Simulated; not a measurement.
# Sn4O8, LDA: a self-consistent calculation at fixed positions

Program: an electronic-structure code (development build), plane waves with its own PAW datasets. The cell is a known structure type with other elements put in, at an estimated volume, with no exact symmetry. It was generated, and needn't be a real material.

## Input

Lengths are in Å, energies in eV and positions fractional. Keys for the starting density, mixing and convergence are left out.

```yaml
crystal:
  lattice:
    - [4.78272746, 0.06864185, 0.14488698]
    - [0.06864185, 4.75903549, 0.18684956]
    - [0.19488444, 0.25132694, 6.5157325]
  atoms:
    - { symbol: Sn, position: [0.00077, 0.016757, 0.999097] }
    - { symbol: Sn, position: [0.010725, 0.988401, 0.50855] }
    - { symbol: Sn, position: [0.516484, 0.51445, 0.269184] }
    - { symbol: Sn, position: [0.505296, 0.50704, 0.745711] }
    - { symbol: O, position: [0.306507, 0.318662, 0.974623] }
    - { symbol: O, position: [0.315437, 0.29739, 0.494213] }
    - { symbol: O, position: [0.234242, 0.808655, 0.256334] }
    - { symbol: O, position: [0.201275, 0.817606, 0.760917] }
    - { symbol: O, position: [0.738701, 0.701997, 0.990135] }
    - { symbol: O, position: [0.697019, 0.690512, 0.482225] }
    - { symbol: O, position: [0.825962, 0.200948, 0.249765] }
    - { symbol: O, position: [0.802958, 0.184558, 0.73612] }
kpoints:
  mp_grid: { grid: [4, 4, 3], shift: [0.5, 0.5, 0.0] }
magnetization:
  spin_polarized: false
scf:
  occupations: { method: gaussian, width: 0.0109 }
  lower_state_search: "off"
hamiltonian:
  pseudopotentials: { kind: paw }
  xc: lda
total_charge: 2
basis:
  ecutwfc: 420
```

## Result

- Free energy: -27975.0657 eV per cell, -2331.2555 eV per atom (its zero depends on the PAW datasets)
- Energy extrapolated to zero smearing: -27975.0655 eV per cell
- Valence electrons: 102
- k-points at the start of the run: 24
- Spin: not polarised

Electrons near each atom are the smooth valence density's integral over a sphere (radii in Å: Sn 1.40, O 0.95). The spheres may overlap, only waves up to 11 Å⁻¹ are summed, and the values aren't ionic charges.

| Atom | Electrons |
|---|---|
| Sn 1 | 12.57 |
| Sn 2 | 12.52 |
| Sn 3 | 12.81 |
| Sn 4 | 12.64 |
| O 5 | 5.60 |
| O 6 | 5.61 |
| O 7 | 5.62 |
| O 8 | 5.64 |
| O 9 | 5.54 |
| O 10 | 5.68 |
| O 11 | 5.60 |
| O 12 | 5.63 |

Long-wave Fourier components of the smooth valence density, as its integral over the cell times exp(-iG·r), in electrons:

| h k l | d, Å | Re | Im |
|---|---|---|---|
| 0 0 1 | 6.492 | -2.12 | 1.16 |
| 1 0 0 | 4.775 | 0.24 | 0.52 |
| 0 1 0 | 4.747 | 0.51 | 1.05 |
| 0 1 1 | 3.980 | 2.19 | 0.18 |
| 1 0 1 | 3.959 | 4.03 | 0.90 |
| 1 0 -1 | 3.744 | 1.93 | -0.62 |
| 0 1 -1 | 3.700 | -0.09 | -1.87 |
| 1 1 0 | 3.410 | 38.6 | -3.92 |
| 1 -1 0 | 3.325 | 38.6 | -0.53 |
| 0 0 2 | 3.246 | -0.11 | 4.37 |
| 1 1 1 | 3.147 | -5.39 | 1.38 |
| 1 -1 -1 | 2.975 | -2.01 | 0.16 |
| 1 -1 1 | 2.944 | -0.13 | 2.94 |
| 1 1 -1 | 2.905 | 1.33 | 0.21 |

This state isn't known to be the ground state.
